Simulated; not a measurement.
# Ba2Ni2Te8, a composed functional +U: a self-consistent calculation at fixed positions

Program: an electronic-structure code (development build), plane waves with its own PAW datasets. The cell is a known structure type with other elements put in, at an estimated volume. It was generated, and needn't be a real material.

## Input

Lengths are in Å, energies in eV and positions fractional. Keys for the starting density, mixing and convergence are left out.

```yaml
crystal:
  lattice:
    - [5.228247, 0.0, 0.0]
    - [2.614123, -9.108672, 0.0]
    - [0.0, 0.0, -7.300765]
  atoms:
    - { symbol: Ba, position: [0.14581, 0.70838, 0.24417] }
    - { symbol: Ba, position: [0.85419, 0.29162, 0.74417] }
    - { symbol: Ni, position: [0.41216, 0.17568, 0.2805] }
    - { symbol: Ni, position: [0.58784, 0.82432, 0.7805] }
    - { symbol: Te, position: [0.302, 0.396, 0.4826] }
    - { symbol: Te, position: [0.698, 0.604, 0.9826] }
    - { symbol: Te, position: [0.3329, 0.3342, 0.0107] }
    - { symbol: Te, position: [0.6671, 0.6658, 0.5107] }
    - { symbol: Te, position: [0.5243, 0.9514, 0.0939] }
    - { symbol: Te, position: [0.4757, 0.0486, 0.5939] }
    - { symbol: Te, position: [0.9202, 0.1596, 0.2853] }
    - { symbol: Te, position: [0.0798, 0.8404, 0.7853] }
kpoints:
  mp_grid: { grid: [4, 2, 3], shift: [0.5, 0.5, 0.5] }
magnetization:
  spin_polarized: false
scf:
  occupations: { method: fermi_dirac }
  lower_state_search: "off"
hamiltonian:
  pseudopotentials: { kind: paw }
  xc: { exchange: b88, correlation: lda }
  hubbard:
    projectors: all-electron-ortho-atomic
    sites: [{ species: Ni, l: d, u_eff: 4.28 }]
basis:
  ecutwfc: 420
```

## Result

- Free energy: -80316.3428 eV per cell, -6693.0286 eV per atom (its zero depends on the PAW datasets)
- Energy extrapolated to zero smearing: -80316.1811 eV per cell
- Valence electrons: 184
- k-points at the start of the run: 8
- Spin: not polarised

Electrons near each atom are the smooth valence density's integral over a sphere (radii in Å: Ba 1.40, Ni 1.38, Te 1.40). The spheres may overlap, only waves up to 11 Å⁻¹ are summed, and the values aren't ionic charges.

| Atom | Electrons |
|---|---|
| Ba 1 | 7.45 |
| Ba 2 | 7.45 |
| Ni 3 | 18.05 |
| Ni 4 | 18.05 |
| Te 5 | 14.19 |
| Te 6 | 14.19 |
| Te 7 | 14.19 |
| Te 8 | 14.19 |
| Te 9 | 14.17 |
| Te 10 | 14.17 |
| Te 11 | 14.12 |
| Te 12 | 14.12 |

Eigenvalues of the Hubbard occupation matrices (for one spin):

- Ni 3 3d: 0.76 0.83 0.97 0.98 0.98
- Ni 4 3d: 0.76 0.83 0.97 0.98 0.98

Long-wave Fourier components of the smooth valence density, as its integral over the cell times exp(-iG·r), in electrons:

| h k l | d, Å | Re | Im |
|---|---|---|---|
| 0 1 0 | 9.109 | 16.9 | 0.00 |
| 0 1 1 | 5.697 | -36.4 | 10.9 |
| 0 1 -1 | 5.697 | 36.4 | 10.9 |
| 1 0 0 | 5.025 | -43.7 | 0.00 |
| 1 1 0 | 5.025 | -43.7 | 0.00 |
| 0 2 0 | 4.554 | -25.0 | 0.00 |
| 1 0 1 | 4.139 | -15.1 | 5.03 |
| 1 0 -1 | 4.139 | 15.1 | 5.03 |
| 1 1 1 | 4.139 | 15.1 | -5.03 |
| 1 1 -1 | 4.139 | -15.1 | -5.03 |
| 1 -1 0 | 3.962 | 16.2 | 0.00 |
| 1 2 0 | 3.962 | 16.2 | 0.00 |
| 0 2 1 | 3.864 | -37.9 | 17.8 |
| 0 2 -1 | 3.864 | 37.9 | 17.8 |

This state isn't known to be the ground state.
